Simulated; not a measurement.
# AuGdSc2O4, r2SCAN: a self-consistent calculation at fixed positions

Program: an electronic-structure code (development build), plane waves with its own PAW datasets. The cell is a crystal's, with a point defect. It was generated, and needn't be a real material.

## Input

Lengths are in Å, energies in eV and positions fractional. Keys for the starting density, mixing and convergence are left out.

```yaml
crystal:
  lattice:
    - [1.650224, 2.847815, -0.081881]
    - [-1.69627, 2.874399, -0.054974]
    - [-0.102571, -0.30121, 12.982275]
  atoms:
    - { symbol: Au, position: [0.358205, 0.377257, 0.22822] }
    - { symbol: Gd, position: [0.688129, 0.700434, 0.74054] }
    - { symbol: Sc, position: [0.922854, 0.101938, 0.026618] }
    - { symbol: Sc, position: [0.888962, 0.975534, 0.515717] }
    - { symbol: O, position: [0.302005, 0.390886, 0.079468] }
    - { symbol: O, position: [0.671619, 0.60546, 0.572302] }
    - { symbol: O, position: [0.340032, 0.285848, 0.419971] }
    - { symbol: O, position: [0.622587, 0.756747, 0.904955] }
kpoints:
  mp_grid: { grid: [6, 6, 2], shift: [0.0, 0.0, 0.0] }
magnetization:
  spin_polarized: false
scf:
  occupations: { method: fermi_dirac }
hamiltonian:
  pseudopotentials: { kind: paw }
  xc: r2scan
basis:
  ecutwfc: 500
```

## Result

- Free energy: -29064.9752 eV per cell, -3633.1219 eV per atom (its zero depends on the PAW datasets)
- Energy extrapolated to zero smearing: -29064.8960 eV per cell
- Valence electrons: 83
- k-points at the start of the run: 40
- Spin: not polarised

Electrons near each atom are the smooth valence density's integral over a sphere (radii in Å: Au 1.40, Gd 1.40, Sc 1.40, O 0.95). The spheres may overlap, only waves up to 11 Å⁻¹ are summed, and the values aren't ionic charges.

| Atom | Electrons |
|---|---|
| Au 1 | 17.83 |
| Gd 2 | 16.14 |
| Sc 3 | 9.87 |
| Sc 4 | 10.23 |
| O 5 | 5.89 |
| O 6 | 5.86 |
| O 7 | 5.60 |
| O 8 | 5.63 |

Long-wave Fourier components of the smooth valence density, as its integral over the cell times exp(-iG·r), in electrons:

| h k l | d, Å | Re | Im |
|---|---|---|---|
| 0 0 1 | 12.970 | 0.92 | -1.44 |
| 0 0 2 | 6.485 | -2.00 | -10.3 |
| 0 0 3 | 4.323 | -6.40 | -1.28 |
| 0 0 4 | 3.243 | 24.5 | 1.39 |
| 0 1 0 | 2.909 | -8.07 | -0.72 |
| 1 0 0 | 2.867 | -9.92 | 6.58 |
| 1 1 0 | 2.858 | -7.40 | 7.96 |
| 0 1 -1 | 2.844 | 24.0 | -8.87 |
| 0 1 1 | 2.832 | -25.8 | 1.58 |
| 1 0 -1 | 2.822 | 24.7 | -6.03 |
| 1 1 -1 | 2.820 | -22.1 | 5.96 |
| 1 0 1 | 2.777 | -24.4 | -2.44 |
| 1 1 1 | 2.764 | 24.8 | -8.13 |
| 0 1 -2 | 2.664 | 18.1 | -9.27 |

This state isn't known to be the ground state.
